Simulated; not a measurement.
# EuGa2In2, a composed functional: a self-consistent calculation at fixed positions

Program: an electronic-structure code (development build), plane waves with its own PAW datasets. The cell is a known structure type with other elements put in, at an estimated volume. It was generated, and needn't be a real material.

## Input

Lengths are in Å, energies in eV and positions fractional. Keys for the starting density, mixing and convergence are left out.

```yaml
crystal:
  lattice:
    - [2.311123, 4.002981, 0.0]
    - [-2.311123, 4.002981, 0.0]
    - [0.0, 0.0, 8.025087]
  atoms:
    - { symbol: Eu, position: [0.0, 0.0, 0.0] }
    - { symbol: Ga, position: [0.33333, 0.33334, 0.2617] }
    - { symbol: Ga, position: [0.66667, 0.66666, 0.7383] }
    - { symbol: In, position: [0.33333, 0.33334, 0.6298] }
    - { symbol: In, position: [0.66667, 0.66666, 0.3702] }
kpoints:
  mp_grid: { grid: [5, 5, 3], shift: [0.0, 0.0, 0.0] }
magnetization:
  spin_polarized: false
scf:
  occupations: { method: gaussian, width: 0.052 }
  lower_state_search: "off"
hamiltonian:
  pseudopotentials: { kind: paw }
  xc: { exchange: b88, correlation: pbe }
basis:
  ecutwfc: 420
```

## Result

- Free energy: -27608.8297 eV per cell, -5521.7659 eV per atom (its zero depends on the PAW datasets)
- Energy extrapolated to zero smearing: -27608.8049 eV per cell
- Valence electrons: 69
- k-points at the start of the run: 12
- Spin: not polarised

Electrons near each atom are the smooth valence density's integral over a sphere (radii in Å: Eu 1.40, Ga 1.40, In 1.40). The spheres may overlap, only waves up to 11 Å⁻¹ are summed, and the values aren't ionic charges.

| Atom | Electrons |
|---|---|
| Eu 1 | 14.57 |
| Ga 2 | 11.92 |
| Ga 3 | 11.92 |
| In 4 | 11.42 |
| In 5 | 11.42 |

Long-wave Fourier components of the smooth valence density, as its integral over the cell times exp(-iG·r), in electrons:

| h k l | d, Å | Re | Im |
|---|---|---|---|
| 0 0 1 | 8.025 | -2.74 | 0.00 |
| 0 0 2 | 4.013 | -9.87 | 0.00 |
| 0 1 0 | 4.003 | -7.91 | 0.00 |
| 1 0 0 | 4.003 | -7.91 | 0.00 |
| 1 1 0 | 4.003 | -7.91 | 0.00 |
| 0 1 1 | 3.582 | 11.4 | 0.00 |
| 0 1 -1 | 3.582 | 23.9 | 0.00 |
| 1 0 1 | 3.582 | 11.4 | 0.00 |
| 1 0 -1 | 3.582 | 23.9 | 0.00 |
| 1 1 1 | 3.582 | 23.9 | 0.00 |
| 1 1 -1 | 3.582 | 11.4 | 0.00 |
| 0 1 2 | 2.834 | 8.12 | 0.00 |
| 0 1 -2 | 2.834 | 28.5 | 0.00 |
| 1 0 2 | 2.834 | 8.12 | 0.00 |

A later search on this cell and these settings reached a state 10 meV per atom lower, so the state above isn't the ground state.
